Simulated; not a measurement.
# Se2W, PBEsol with spin-orbit coupling: a self-consistent calculation at fixed positions

Program: an electronic-structure code (development build), plane waves with its own PAW datasets. The cell is a known structure type with other elements put in, then strained and with its atoms displaced. It was generated, and needn't be a real material.

## Input

Lengths are in Å, energies in eV and positions fractional. Keys for the starting density, mixing and convergence are left out.

```yaml
crystal:
  lattice:
    - [3.321264, -0.053565, 0.02534]
    - [-1.707021, 2.885004, -0.000687]
    - [-1.626339, 1.006691, 6.416477]
  atoms:
    - { symbol: Se, position: [0.741116, 0.2565, 0.246424] }
    - { symbol: W, position: [0.349815, 0.665323, 0.002057], spin: 1, spin_axis: [-0.2429, 0.15035, 0.95833] }
    - { symbol: Se, position: [0.592803, 0.414097, 0.739163] }
kpoints:
  mp_grid: { grid: [6, 6, 3], shift: [0.0, 0.5, 0.0] }
magnetization:
  noncollinear: true
  spin_orbit: true
scf:
  occupations: { method: gaussian, width: 0.0511 }
hamiltonian:
  pseudopotentials: { kind: paw_fr }
  xc: pbesol
basis:
  ecutwfc: 420
```

## Result

- Free energy: -21131.0722 eV per cell, -7043.6907 eV per atom (its zero depends on the PAW datasets)
- Energy extrapolated to zero smearing: -21131.0722 eV per cell
- Valence electrons: 46
- k-points at the start of the run: 108
- Spin: spinor wavefunctions, with every site's spin moment under 0.01 μB

Electrons near each atom are the smooth valence density's integral over a sphere (radii in Å: Se 1.40, W 1.40). The spheres may overlap, only waves up to 11 Å⁻¹ are summed, and the values aren't ionic charges.

| Atom | Electrons |
|---|---|
| Se 1 | 15.34 |
| W 2 | 12.64 |
| Se 3 | 15.19 |

Long-wave Fourier components of the smooth valence density, as its integral over the cell times exp(-iG·r), in electrons:

| h k l | d, Å | Re | Im |
|---|---|---|---|
| 0 0 1 | 6.424 | 11.3 | -0.18 |
| 0 0 2 | 3.212 | -14.7 | -2.24 |
| 1 -1 -1 | 2.875 | -11.9 | -8.13 |
| 0 1 0 | 2.822 | -12.8 | -9.94 |
| 1 0 0 | 2.808 | -13.2 | 10.7 |
| 1 -1 0 | 2.794 | -8.52 | -4.17 |
| 0 1 1 | 2.746 | -7.65 | -2.50 |
| 1 0 -1 | 2.703 | -7.68 | 2.44 |
| 1 -1 -2 | 2.482 | 4.18 | 14.6 |
| 1 0 1 | 2.460 | 1.43 | -11.9 |
| 0 1 -1 | 2.448 | 2.25 | 12.5 |
| 1 -1 1 | 2.334 | 4.80 | 18.1 |
| 0 1 2 | 2.305 | 4.50 | 18.9 |
| 1 0 -2 | 2.263 | 3.96 | -18.5 |

This state isn't known to be the ground state.
